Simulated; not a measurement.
# OsScSr2O6, PBE +U with spin-orbit coupling: a self-consistent calculation at fixed positions

Program: an electronic-structure code (development build), plane waves with its own PAW datasets. The cell is a known structure type with other elements put in, at an estimated volume. It was generated, and needn't be a real material.

## Input

Lengths are in Å, energies in eV and positions fractional. Keys for the starting density, mixing and convergence are left out.

```yaml
crystal:
  lattice:
    - [0.0, 4.10218967, 4.10218967]
    - [4.10218967, 0.0, 4.10218967]
    - [4.10218967, 4.10218967, 0.0]
  atoms:
    - { symbol: Os, position: [0.0, 0.0, 0.0] }
    - { symbol: Sc, position: [0.5, 0.5, 0.5] }
    - { symbol: Sr, position: [0.25, 0.25, 0.25] }
    - { symbol: Sr, position: [0.75, 0.75, 0.75] }
    - { symbol: O, position: [0.758398583, 0.241601417, 0.241601417] }
    - { symbol: O, position: [0.241601417, 0.758398583, 0.758398583] }
    - { symbol: O, position: [0.241601417, 0.758398583, 0.241601417] }
    - { symbol: O, position: [0.758398583, 0.241601417, 0.758398583] }
    - { symbol: O, position: [0.241601417, 0.241601417, 0.758398583] }
    - { symbol: O, position: [0.758398583, 0.758398583, 0.241601417] }
kpoints:
  mp_grid: { grid: [4, 4, 4], shift: [0.0, 0.0, 0.0] }
magnetization:
  noncollinear: true
  spin_orbit: true
scf:
  occupations: { method: fermi_dirac, width: 0.0205 }
hamiltonian:
  pseudopotentials: { kind: paw_fr }
  xc: pbe
  hubbard:
    projectors: all-electron-ortho-atomic
    sites: [{ species: Os, l: d, u_eff: 2.36 }]
basis:
  ecutwfc: 420
```

## Result

- Free energy: -24051.5413 eV per cell, -2405.1541 eV per atom (its zero depends on the PAW datasets)
- Energy extrapolated to zero smearing: -24051.5399 eV per cell
- Valence electrons: 83
- k-points at the start of the run: 8
- Spin: spinor wavefunctions, with every site's spin moment under 0.01 μB

Electrons near each atom are the smooth valence density's integral over a sphere (radii in Å: Os 1.40, Sc 1.40, Sr 1.40, O 0.95). The spheres may overlap, only waves up to 11 Å⁻¹ are summed, and the values aren't ionic charges.

| Atom | Electrons |
|---|---|
| Os 1 | 15.39 |
| Sc 2 | 10.00 |
| Sr 3 | 7.97 |
| Sr 4 | 7.97 |
| O 5 | 5.69 |
| O 6 | 5.69 |
| O 7 | 5.69 |
| O 8 | 5.69 |
| O 9 | 5.69 |
| O 10 | 5.69 |

Eigenvalues of the Hubbard occupation matrices (spin and orbital together):

- Os 1 5d: 0.39 0.39 0.42 0.42 0.42 0.42 0.86 0.86 0.86 0.86

Long-wave Fourier components of the smooth valence density, as the integral over the cell of the density times exp(-iG·r), in electrons:

| h k l | d, Å | Re | Im |
|---|---|---|---|
| 0 0 1 | 4.737 | 5.55 | 0.00 |
| 0 1 0 | 4.737 | 5.55 | 0.00 |
| 1 0 0 | 4.737 | 5.55 | 0.00 |
| 1 1 1 | 4.737 | 5.55 | 0.00 |
| 0 1 1 | 4.102 | 17.2 | 0.00 |
| 1 0 1 | 4.102 | 17.2 | 0.00 |
| 1 1 0 | 4.102 | 17.2 | 0.00 |
| 0 1 -1 | 2.901 | 14.8 | 0.00 |
| 1 0 -1 | 2.901 | 14.8 | 0.00 |
| 1 1 2 | 2.901 | 14.8 | 0.00 |
| 1 2 1 | 2.901 | 14.8 | 0.00 |
| 1 -1 0 | 2.901 | 14.8 | 0.00 |
| 2 1 1 | 2.901 | 14.8 | 0.00 |
| 0 1 2 | 2.474 | 1.47 | 0.00 |

A later search on this cell and these settings reached a state 34 meV per atom lower, so the state above isn't the ground state.
